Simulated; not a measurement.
# NbCu3S4, r2SCAN: a self-consistent calculation at fixed positions

Program: an electronic-structure code (development build), plane waves with its own PAW datasets. The cell is a known structure type with other elements put in, then strained and with its atoms displaced. It was generated, and needn't be a real material.

## Input

Lengths are in Å, energies in eV and positions fractional. Keys for the starting density, mixing and convergence are left out.

```yaml
crystal:
  lattice:
    - [5.304956, 0.002373, -0.04803]
    - [0.002373, 5.32569, -0.123246]
    - [-0.04803, -0.123246, 5.282343]
  atoms:
    - { symbol: Nb, position: [0.994674, 0.992998, 0.989959] }
    - { symbol: Cu, position: [0.505027, 0.000465, 0.001484] }
    - { symbol: Cu, position: [0.000999, 0.493175, 0.005655] }
    - { symbol: Cu, position: [0.00818, 0.996707, 0.498945] }
    - { symbol: S, position: [0.229438, 0.231408, 0.233958] }
    - { symbol: S, position: [0.232836, 0.772552, 0.76737] }
    - { symbol: S, position: [0.768368, 0.761778, 0.237968] }
    - { symbol: S, position: [0.757164, 0.232833, 0.767615] }
kpoints:
  mp_grid: { grid: [4, 4, 4], shift: [0.0, 0.0, 0.0] }
magnetization:
  spin_polarized: false
scf:
  occupations: { method: fermi_dirac }
  lower_state_search: "off"
hamiltonian:
  pseudopotentials: { kind: paw }
  xc: r2scan
basis:
  ecutwfc: 500
```

## Result

- Free energy: -28084.5122 eV per cell, -3510.5640 eV per atom (its zero depends on the PAW datasets)
- Energy extrapolated to zero smearing: -28084.5122 eV per cell
- Valence electrons: 94
- k-points at the start of the run: 36
- Spin: not polarised

Electrons near each atom are the smooth valence density's integral over a sphere (radii in Å: Nb 1.40, Cu 1.40, S 1.32). The spheres may overlap, only waves up to 11 Å⁻¹ are summed, and the values aren't ionic charges.

| Atom | Electrons |
|---|---|
| Nb 1 | 12.65 |
| Cu 2 | 19.16 |
| Cu 3 | 19.12 |
| Cu 4 | 19.18 |
| S 5 | 5.76 |
| S 6 | 5.87 |
| S 7 | 5.70 |
| S 8 | 5.73 |

Long-wave Fourier components of the smooth valence density, as the integral over the cell of the density times exp(-iG·r), in electrons:

| h k l | d, Å | Re | Im |
|---|---|---|---|
| 0 1 0 | 5.321 | 29.5 | 0.01 |
| 1 0 0 | 5.304 | 29.3 | -0.05 |
| 0 0 1 | 5.277 | 29.2 | -0.27 |
| 0 1 -1 | 3.837 | -7.21 | -1.86 |
| 1 0 -1 | 3.776 | -7.25 | 1.73 |
| 1 1 0 | 3.757 | -7.26 | 0.03 |
| 1 -1 0 | 3.756 | -7.28 | -0.44 |
| 1 0 1 | 3.708 | -7.32 | 1.10 |
| 0 1 1 | 3.663 | -7.29 | 0.26 |
| 1 1 -1 | 3.129 | -36.9 | -11.2 |
| 1 -1 1 | 3.090 | -37.1 | -7.76 |
| 1 -1 -1 | 3.032 | -37.2 | 11.6 |
| 1 1 1 | 2.997 | -37.0 | 12.2 |
| 0 2 0 | 2.661 | 39.1 | 2.16 |

This state isn't known to be the ground state.
